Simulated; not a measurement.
# Sb2Pt2Ca2, a composed functional: a self-consistent calculation at fixed positions

Program: an electronic-structure code (development build), plane waves with its own PAW datasets. The cell is a known structure type with other elements put in, then strained and with its atoms displaced. It was generated, and needn't be a real material.

## Input

Lengths are in Å, energies in eV and positions fractional. Keys for the starting density, mixing and convergence are left out.

```yaml
crystal:
  lattice:
    - [4.962337, 0.026627, -7.6e-05]
    - [-2.458109, 4.288826, -0.008926]
    - [-9.8e-05, -0.013335, 6.346434]
  atoms:
    - { symbol: Sb, position: [0.380631, 0.710266, 0.765482] }
    - { symbol: Sb, position: [0.683698, 0.30168, 0.282076] }
    - { symbol: Pt, position: [0.360119, 0.714247, 0.221642] }
    - { symbol: Pt, position: [0.605872, 0.333262, 0.755836] }
    - { symbol: Ca, position: [0.962922, 0.985781, 0.980646] }
    - { symbol: Ca, position: [0.008326, 0.96491, 0.478371] }
kpoints:
  mp_grid: { grid: [3, 3, 2], shift: [0, 0, 0] }
magnetization:
  spin_polarized: false
scf:
  occupations: { method: fermi_dirac }
hamiltonian:
  pseudopotentials: { kind: paw }
  xc: { preset: r2scan0, exx: 0.059 }
basis:
  ecutwfc: 500
```

## Result

The hybrid ran on the mesh above. Its free energy and density were then corrected to a 4×4×3 mesh, by adding the change that an r2SCAN run showed between the two meshes.

- Free energy: -41717.9398 eV per cell, -6952.9900 eV per atom (its zero depends on the PAW datasets)
- Valence electrons: 86
- k-points at the start of the run: 10
- Spin: not polarised

Electrons near each atom are the smooth valence density's integral over a sphere (radii in Å: Sb 1.40, Pt 1.40, Ca 1.40). The spheres may overlap, only waves up to 11 Å⁻¹ are summed, and the values aren't ionic charges.

| Atom | Electrons |
|---|---|
| Sb 1 | 13.23 |
| Sb 2 | 13.17 |
| Pt 3 | 17.00 |
| Pt 4 | 17.00 |
| Ca 5 | 8.52 |
| Ca 6 | 8.50 |

Long-wave Fourier components of the smooth valence density, as its integral over the cell times exp(-iG·r), in electrons:

| h k l | d, Å | Re | Im |
|---|---|---|---|
| 0 0 1 | 6.346 | 2.10 | 0.33 |
| 1 0 0 | 4.319 | -18.8 | 1.76 |
| 0 1 0 | 4.302 | -2.45 | 4.02 |
| 1 -1 0 | 4.279 | -10.3 | -1.42 |
| 1 0 -1 | 3.574 | -0.29 | 3.31 |
| 0 1 -1 | 3.568 | -4.07 | 6.78 |
| 1 0 1 | 3.567 | -3.37 | -7.58 |
| 0 1 1 | 3.554 | 3.79 | 0.87 |
| 1 -1 1 | 3.551 | 6.18 | 14.3 |
| 1 -1 -1 | 3.544 | -6.57 | -2.01 |
| 0 0 2 | 3.173 | -28.5 | 5.26 |
| 1 0 -2 | 2.560 | 35.1 | -1.18 |
| 0 1 -2 | 2.559 | 15.0 | -1.12 |
| 1 0 2 | 2.555 | 25.4 | 2.13 |

This state isn't known to be the ground state.
